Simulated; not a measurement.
# NiCr2S4, PBEsol: a self-consistent calculation at fixed positions

Program: an electronic-structure code (development build), plane waves with its own PAW datasets. The cell is strained, with displaced atoms. It was generated, and needn't be a real material.

## Input

Lengths are in Å, energies in eV and positions fractional. Keys for the starting density, mixing and convergence are left out.

```yaml
crystal:
  lattice:
    - [-0.131356, 3.344783, -0.016559]
    - [5.766338, -0.228144, 0.084798]
    - [-2.929263, 1.809507, -5.616823]
  atoms:
    - { symbol: Ni, position: [0.498754, 0.503079, 0.00253] }
    - { symbol: Cr, position: [0.237095, 0.765732, 0.509646] }
    - { symbol: Cr, position: [0.76002, 0.236137, 0.477179] }
    - { symbol: S, position: [0.865829, 0.48348, 0.260799] }
    - { symbol: S, position: [0.137621, 0.524392, 0.74928] }
    - { symbol: S, position: [0.394037, 0.950021, 0.242044] }
    - { symbol: S, position: [0.600933, 0.055988, 0.762333] }
kpoints:
  mp_grid: { grid: [6, 4, 3], shift: [0.0, 0.0, 0.5] }
magnetization:
  spin_polarized: false
scf:
  occupations: { method: methfessel_paxton, width: 0.0346 }
  lower_state_search: "off"
hamiltonian:
  pseudopotentials: { kind: paw }
  xc: pbesol
basis:
  ecutwfc: 420
```

## Result

- Free energy: -16045.8590 eV per cell, -2292.2656 eV per atom (its zero depends on the PAW datasets)
- Energy extrapolated to zero smearing: -16045.8592 eV per cell
- Valence electrons: 70
- k-points at the start of the run: 38
- Spin: not polarised

Electrons near each atom are the smooth valence density's integral over a sphere (radii in Å: Ni 1.38, Cr 1.40, S 1.32). The spheres may overlap, only waves up to 11 Å⁻¹ are summed, and the values aren't ionic charges.

| Atom | Electrons |
|---|---|
| Ni 1 | 17.95 |
| Cr 2 | 13.64 |
| Cr 3 | 13.62 |
| S 4 | 5.51 |
| S 5 | 5.43 |
| S 6 | 5.46 |
| S 7 | 5.39 |

Long-wave Fourier components of the smooth valence density, as the integral over the cell of the density times exp(-iG·r), in electrons:

| h k l | d, Å | Re | Im |
|---|---|---|---|
| 0 0 1 | 5.566 | -7.60 | -1.26 |
| 0 1 -1 | 5.133 | -16.8 | 0.07 |
| 0 1 0 | 5.089 | -14.2 | 0.36 |
| 1 0 1 | 3.204 | -12.9 | -0.04 |
| 1 0 0 | 3.189 | -13.3 | -0.22 |
| 0 1 -2 | 3.134 | -15.9 | 0.18 |
| 0 1 1 | 3.103 | -15.9 | 0.32 |
| 1 -1 1 | 2.990 | 27.0 | 1.25 |
| 0 2 -1 | 2.877 | 27.3 | -1.18 |
| 1 1 0 | 2.793 | 25.9 | 0.01 |
| 0 0 2 | 2.783 | 21.5 | 1.46 |
| 1 -1 2 | 2.648 | 2.63 | -1.90 |
| 1 -1 0 | 2.620 | -10.7 | -0.09 |
| 0 2 -2 | 2.567 | -10.8 | 1.47 |

This state isn't known to be the ground state. Spin polarisation was switched off, and a magnetic state may lie much lower.
